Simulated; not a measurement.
# As4Au5Pd4, PBE: a self-consistent calculation at fixed positions

Program: an electronic-structure code (development build), plane waves with its own PAW datasets. The cell is a known structure type with other elements put in, at an estimated volume. It was generated, and needn't be a real material.

## Input

Lengths are in Å, energies in eV and positions fractional. Keys for the starting density, mixing and convergence are left out.

```yaml
crystal:
  lattice:
    - [0.0, 0.0, 3.807877]
    - [5.25192, -5.25192, 1.903939]
    - [5.25192, 5.25192, -1.903939]
  atoms:
    - { symbol: As, position: [0.24482, 0.82177, 0.31141] }
    - { symbol: As, position: [0.06659, 0.68859, 0.82177] }
    - { symbol: As, position: [0.75518, 0.17823, 0.68859] }
    - { symbol: As, position: [0.93341, 0.31141, 0.17823] }
    - { symbol: Au, position: [0.38055, 0.92917, 0.69027] }
    - { symbol: Au, position: [0.30972, 0.30973, 0.92917] }
    - { symbol: Au, position: [0.61945, 0.07083, 0.30973] }
    - { symbol: Au, position: [0.69028, 0.69027, 0.07083] }
    - { symbol: Pd, position: [0.11028, 0.29519, 0.51575] }
    - { symbol: Pd, position: [0.40547, 0.48425, 0.29519] }
    - { symbol: Pd, position: [0.88972, 0.70481, 0.48425] }
    - { symbol: Pd, position: [0.59453, 0.51575, 0.70481] }
    - { symbol: Au, position: [0.0, 0.0, 0.0] }
kpoints:
  mp_grid: { grid: [5, 3, 3], shift: [0.0, 0.5, 0.5] }
magnetization:
  spin_polarized: false
scf:
  occupations: { method: fermi_dirac }
  lower_state_search: "off"
hamiltonian:
  pseudopotentials: { kind: paw }
  xc: pbe
basis:
  ecutwfc: 420
```

## Result

- Free energy: -113061.7686 eV per cell, -8697.0591 eV per atom (its zero depends on the PAW datasets)
- Energy extrapolated to zero smearing: -113061.6863 eV per cell
- Valence electrons: 227
- k-points at the start of the run: 23
- Spin: not polarised

Electrons near each atom are the smooth valence density's integral over a sphere (radii in Å: As 1.40, Au 1.40, Pd 1.40). The spheres may overlap, only waves up to 11 Å⁻¹ are summed, and the values aren't ionic charges.

| Atom | Electrons |
|---|---|
| As 1 | 14.34 |
| As 2 | 14.34 |
| As 3 | 14.34 |
| As 4 | 14.34 |
| Au 5 | 17.89 |
| Au 6 | 17.89 |
| Au 7 | 17.89 |
| Au 8 | 17.89 |
| Pd 9 | 17.48 |
| Pd 10 | 17.48 |
| Pd 11 | 17.48 |
| Pd 12 | 17.48 |
| Au 13 | 17.91 |

Long-wave Fourier components of the smooth valence density, as its integral over the cell times exp(-iG·r), in electrons:

| h k l | d, Å | Re | Im |
|---|---|---|---|
| 0 0 1 | 7.427 | -4.75 | 0.00 |
| 0 1 0 | 7.427 | -4.75 | 0.00 |
| 0 1 1 | 5.252 | 3.59 | 0.00 |
| 0 1 -1 | 5.252 | 3.59 | 0.00 |
| 0 0 2 | 3.714 | -15.5 | 0.00 |
| 0 2 0 | 3.714 | -15.5 | 0.00 |
| 1 0 0 | 3.580 | 3.36 | 0.00 |
| 1 0 -1 | 3.580 | 3.36 | 0.00 |
| 1 1 0 | 3.580 | 3.36 | 0.00 |
| 1 1 -1 | 3.580 | 3.36 | 0.00 |
| 0 1 2 | 3.322 | -3.85 | 0.00 |
| 0 1 -2 | 3.322 | 8.91 | 0.00 |
| 0 2 -1 | 3.322 | -3.85 | 0.00 |
| 0 2 1 | 3.322 | 8.91 | 0.00 |

This state isn't known to be the ground state.
